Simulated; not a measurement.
# In4Ca2As4, PBE: a self-consistent calculation at fixed positions

Program: an electronic-structure code (development build), plane waves with its own PAW datasets. The cell is a crystal's, with a point defect. It was generated, and needn't be a real material.

## Input

Lengths are in Å, energies in eV and positions fractional. Keys for the starting density, mixing and convergence are left out.

```yaml
crystal:
  lattice:
    - [4.03587, -0.000855, 0.000388]
    - [-2.018676, 3.502324, -0.000886]
    - [0.001658, -0.003414, 17.278504]
  atoms:
    - { symbol: In, position: [0.358838, 0.69676, 0.174981] }
    - { symbol: In, position: [0.65927, 0.299011, 0.674001] }
    - { symbol: In, position: [0.380445, 0.668557, 0.341496] }
    - { symbol: Ca, position: [0.692379, 0.338996, 0.82957] }
    - { symbol: As, position: [0.341496, 0.711482, 0.611866] }
    - { symbol: As, position: [0.63795, 0.339948, 0.105501] }
    - { symbol: As, position: [0.362757, 0.592823, 0.910968] }
    - { symbol: As, position: [0.673385, 0.325502, 0.406287] }
    - { symbol: In, position: [0.968753, 0.057915, 0.997309] }
    - { symbol: Ca, position: [0.038531, 0.007411, 0.498107] }
kpoints:
  mp_grid: { grid: [5, 5, 1], shift: [0.0, 0.0, 0.5] }
magnetization:
  spin_polarized: false
scf:
  occupations: { method: fermi_dirac, width: 0.147 }
  lower_state_search: "off"
hamiltonian:
  pseudopotentials: { kind: paw }
  xc: pbe
basis:
  ecutwfc: 420
```

## Result

- Free energy: -45451.0049 eV per cell, -4545.1005 eV per atom (its zero depends on the PAW datasets)
- Energy extrapolated to zero smearing: -45450.9027 eV per cell
- Valence electrons: 132
- k-points at the start of the run: 13
- Spin: not polarised

Electrons near each atom are the smooth valence density's integral over a sphere (radii in Å: In 1.40, Ca 1.40, As 1.40). The spheres may overlap, only waves up to 11 Å⁻¹ are summed, and the values aren't ionic charges.

| Atom | Electrons |
|---|---|
| In 1 | 11.55 |
| In 2 | 11.76 |
| In 3 | 11.61 |
| Ca 4 | 8.72 |
| As 5 | 14.33 |
| As 6 | 14.19 |
| As 7 | 14.39 |
| As 8 | 14.37 |
| In 9 | 11.48 |
| Ca 10 | 8.57 |

Long-wave Fourier components of the smooth valence density, as the integral over the cell of the density times exp(-iG·r), in electrons:

| h k l | d, Å | Re | Im |
|---|---|---|---|
| 0 0 1 | 17.279 | 1.27 | -1.97 |
| 0 0 2 | 8.639 | 14.7 | -2.20 |
| 0 0 3 | 5.760 | 7.97 | -2.23 |
| 0 0 4 | 4.320 | -37.2 | 14.2 |
| 0 1 0 | 3.502 | -21.8 | -3.69 |
| 1 -1 0 | 3.498 | -18.4 | 6.61 |
| 1 0 0 | 3.496 | -29.7 | 1.33 |
| 0 0 5 | 3.456 | 3.34 | 2.66 |
| 0 1 -1 | 3.432 | -7.91 | -4.63 |
| 0 1 1 | 3.432 | -0.23 | -3.56 |
| 1 -1 1 | 3.428 | 11.3 | 6.39 |
| 1 -1 -1 | 3.428 | 9.45 | 8.46 |
| 1 0 -1 | 3.427 | 2.44 | -2.21 |
| 1 0 1 | 3.427 | 0.07 | 4.70 |

This state isn't known to be the ground state.
